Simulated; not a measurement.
# P2Ag2K4, PBE: a self-consistent calculation at fixed positions

Program: an electronic-structure code (development build), plane waves with its own PAW datasets. The cell is a crystal's, with a point defect. It was generated, and needn't be a real material.

## Input

Lengths are in Å, energies in eV and positions fractional. Keys for the starting density, mixing and convergence are left out.

```yaml
crystal:
  lattice:
    - [4.790007, 3.92114, 0.025651]
    - [4.98233, -4.166431, 0.02411]
    - [-0.030243, -0.001194, -5.978091]
  atoms:
    - { symbol: P, position: [0.303379, 0.753603, 0.75956] }
    - { symbol: P, position: [0.761787, 0.246429, 0.223815] }
    - { symbol: Ag, position: [0.500748, 0.53125, 0.995956] }
    - { symbol: K, position: [0.519818, 0.503561, 0.467373] }
    - { symbol: Ag, position: [0.726743, 0.945789, 0.749007] }
    - { symbol: K, position: [0.336695, 0.042908, 0.274673] }
    - { symbol: K, position: [0.028722, 0.630379, 0.268917] }
    - { symbol: K, position: [0.056844, 0.290991, 0.766404] }
kpoints:
  mp_grid: { grid: [3, 3, 3], shift: [0.5, 0.0, 0.5] }
magnetization:
  spin_polarized: false
scf:
  occupations: { method: fermi_dirac }
  lower_state_search: "off"
hamiltonian:
  pseudopotentials: { kind: paw }
  xc: pbe
basis:
  ecutwfc: 420
```

## Result

- Free energy: -22842.0329 eV per cell, -2855.2541 eV per atom (its zero depends on the PAW datasets)
- Energy extrapolated to zero smearing: -22842.0028 eV per cell
- Valence electrons: 84
- k-points at the start of the run: 14
- Spin: not polarised

Electrons near each atom are the smooth valence density's integral over a sphere (radii in Å: P 1.39, Ag 1.40, K 1.40). The spheres may overlap, only waves up to 11 Å⁻¹ are summed, and the values aren't ionic charges.

| Atom | Electrons |
|---|---|
| P 1 | 4.52 |
| P 2 | 4.33 |
| Ag 3 | 18.25 |
| K 4 | 8.15 |
| Ag 5 | 17.82 |
| K 6 | 7.85 |
| K 7 | 7.85 |
| K 8 | 7.84 |

Long-wave Fourier components of the smooth valence density, as the integral over the cell of the density times exp(-iG·r), in electrons:

| h k l | d, Å | Re | Im |
|---|---|---|---|
| 0 1 0 | 6.380 | -7.74 | 5.45 |
| 1 0 0 | 6.081 | -17.5 | 7.86 |
| 0 0 1 | 5.978 | 9.33 | 8.62 |
| 1 1 0 | 4.882 | 9.54 | 4.03 |
| 0 1 -1 | 4.375 | -6.90 | -10.6 |
| 0 1 1 | 4.349 | -12.0 | 13.6 |
| 1 0 -1 | 4.278 | 4.51 | -0.17 |
| 1 0 1 | 4.248 | -21.7 | 0.65 |
| 1 -1 0 | 4.040 | 11.8 | 14.7 |
| 1 1 -1 | 3.800 | 16.1 | 1.07 |
| 1 1 1 | 3.762 | 3.28 | -6.39 |
| 1 -1 -1 | 3.349 | 36.4 | -3.56 |
| 1 -1 1 | 3.346 | -19.7 | 13.3 |
| 0 2 0 | 3.190 | 23.4 | -2.40 |

This state isn't known to be the ground state.
